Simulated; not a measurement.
# Se2Mn, HSE06: a self-consistent calculation at fixed positions

Program: an electronic-structure code (development build), plane waves with its own PAW datasets. The cell is a known structure type with other elements put in, at an estimated volume. It was generated, and needn't be a real material.

## Input

Lengths are in Å, energies in eV and positions fractional. Keys for the starting density, mixing and convergence are left out.

```yaml
crystal:
  lattice:
    - [3.3054637, 0.0, 0.0]
    - [-1.65273134, 2.86261963, 0.0]
    - [-1.65273134, 0.95420621, 6.49043665]
  atoms:
    - { symbol: Se, position: [0.7497, 0.2503, 0.249] }
    - { symbol: Mn, position: [0.3333, 0.6667, 0.0], spin: 4.5 }
    - { symbol: Se, position: [0.5833, 0.4167, 0.75] }
kpoints:
  mp_grid: { grid: [4, 4, 2], shift: [0, 0, 0] }
magnetization:
  spin_polarized: true
scf:
  occupations: { method: fermi_dirac }
hamiltonian:
  pseudopotentials: { kind: paw }
  xc: hse06
basis:
  ecutwfc: 420
```

## Result

The hybrid ran on the mesh above. Its free energy and density were then corrected to a 6×6×3 mesh, by adding the change that a PBE run showed between the two meshes.

- Free energy: -14840.0499 eV per cell, -4946.6833 eV per atom (its zero depends on the PAW datasets)
- Valence electrons: 47
- k-points at the start of the run: 14
- Spin: collinear
- Total spin moment of the cell: about 3.1 μB

Electrons near each atom are the smooth valence density's integral over a sphere (radii in Å: Se 1.40, Mn 1.40). The spheres may overlap, only waves up to 11 Å⁻¹ are summed, and the values aren't ionic charges. The spin moments are the program's own, from other spheres that don't overlap.

| Atom | Electrons | Spin moment, μB |
|---|---|---|
| Se 1 | 15.03 | -0.37 |
| Mn 2 | 14.47 | 3.77 |
| Se 3 | 15.02 | -0.37 |

Long-wave Fourier components of the smooth valence density, as its integral over the cell times exp(-iG·r), in electrons:

| h k l | d, Å | Re | Im |
|---|---|---|---|
| 0 0 1 | 6.490 | 13.7 | 0.00 |
| 0 0 2 | 3.245 | -12.0 | -0.14 |
| 1 0 0 | 2.832 | -14.1 | 7.04 |
| 0 1 0 | 2.832 | -14.1 | -7.04 |
| 1 -1 -1 | 2.832 | -14.1 | -7.05 |
| 0 1 1 | 2.746 | -10.0 | -0.45 |
| 1 0 -1 | 2.746 | -10.0 | 0.45 |
| 1 -1 0 | 2.746 | -10.0 | -0.45 |
| 1 0 1 | 2.468 | 0.14 | -15.9 |
| 0 1 -1 | 2.468 | 0.14 | 15.9 |
| 1 -1 -2 | 2.468 | 0.13 | 15.9 |
| 1 0 -2 | 2.307 | 3.28 | -20.7 |
| 0 1 2 | 2.307 | 3.28 | 20.7 |
| 1 -1 1 | 2.307 | 3.28 | 20.7 |

This state isn't known to be the ground state.
